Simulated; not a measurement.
# BaMg2Li2Si2, a composed functional: a self-consistent calculation at fixed positions

Program: an electronic-structure code (development build), plane waves with its own PAW datasets. The cell is strained, with displaced atoms. It was generated, and needn't be a real material.

## Input

Lengths are in Å, energies in eV and positions fractional. Keys for the starting density, mixing and convergence are left out.

```yaml
crystal:
  lattice:
    - [2.350751, 3.740292, -0.033039]
    - [-2.206443, 3.656975, 0.054318]
    - [-2.420251, 1.21452, 8.546834]
  atoms:
    - { symbol: Ba, position: [0.072118, 0.945467, 0.97535] }
    - { symbol: Mg, position: [0.879195, 0.309719, 0.600199] }
    - { symbol: Mg, position: [0.131238, 0.698109, 0.443172] }
    - { symbol: Li, position: [0.456536, 0.250221, 0.24522] }
    - { symbol: Li, position: [0.560026, 0.898148, 0.677567] }
    - { symbol: Si, position: [0.829526, 0.515041, 0.24945] }
    - { symbol: Si, position: [0.217347, 0.548837, 0.730084] }
kpoints:
  mp_grid: { grid: [5, 5, 2], shift: [0.5, 0.5, 0.0] }
magnetization:
  spin_polarized: false
scf:
  occupations: { method: fermi_dirac }
  lower_state_search: "off"
hamiltonian:
  pseudopotentials: { kind: paw }
  xc: { exchange: { rpbe: 0.32, slater: 0.68 }, correlation: pbesol }
basis:
  ecutwfc: 420
```

## Result

- Free energy: -11236.1065 eV per cell, -1605.1581 eV per atom (its zero depends on the PAW datasets)
- Energy extrapolated to zero smearing: -11236.0826 eV per cell
- Valence electrons: 44
- k-points at the start of the run: 26
- Spin: not polarised

Electrons near each atom are the smooth valence density's integral over a sphere (radii in Å: Ba 1.40, Mg 1.40, Li 1.40, Si 1.40). The spheres may overlap, only waves up to 11 Å⁻¹ are summed, and the values aren't ionic charges.

| Atom | Electrons |
|---|---|
| Ba 1 | 7.43 |
| Mg 2 | 9.17 |
| Mg 3 | 9.12 |
| Li 4 | 2.93 |
| Li 5 | 2.98 |
| Si 6 | 3.15 |
| Si 7 | 3.39 |

Long-wave Fourier components of the smooth valence density, as its integral over the cell times exp(-iG·r), in electrons:

| h k l | d, Å | Re | Im |
|---|---|---|---|
| 0 0 1 | 8.495 | -9.55 | 3.23 |
| 0 0 2 | 4.247 | 5.81 | -3.21 |
| 1 0 0 | 3.880 | 13.0 | -2.63 |
| 1 0 -1 | 3.800 | -1.88 | -3.14 |
| 0 1 1 | 3.790 | 11.7 | 1.37 |
| 1 1 0 | 3.655 | 7.82 | 0.90 |
| 0 1 0 | 3.617 | -2.68 | 1.55 |
| 1 1 1 | 3.557 | 5.55 | -0.03 |
| 0 1 2 | 3.324 | -7.75 | 6.44 |
| 1 0 1 | 3.309 | -7.87 | 0.95 |
| 1 1 -1 | 3.188 | -7.15 | -1.52 |
| 1 0 -2 | 3.165 | 1.68 | -4.48 |
| 1 1 2 | 3.002 | -1.55 | 2.79 |
| 0 1 -1 | 3.001 | 3.96 | -1.53 |

This state isn't known to be the ground state.
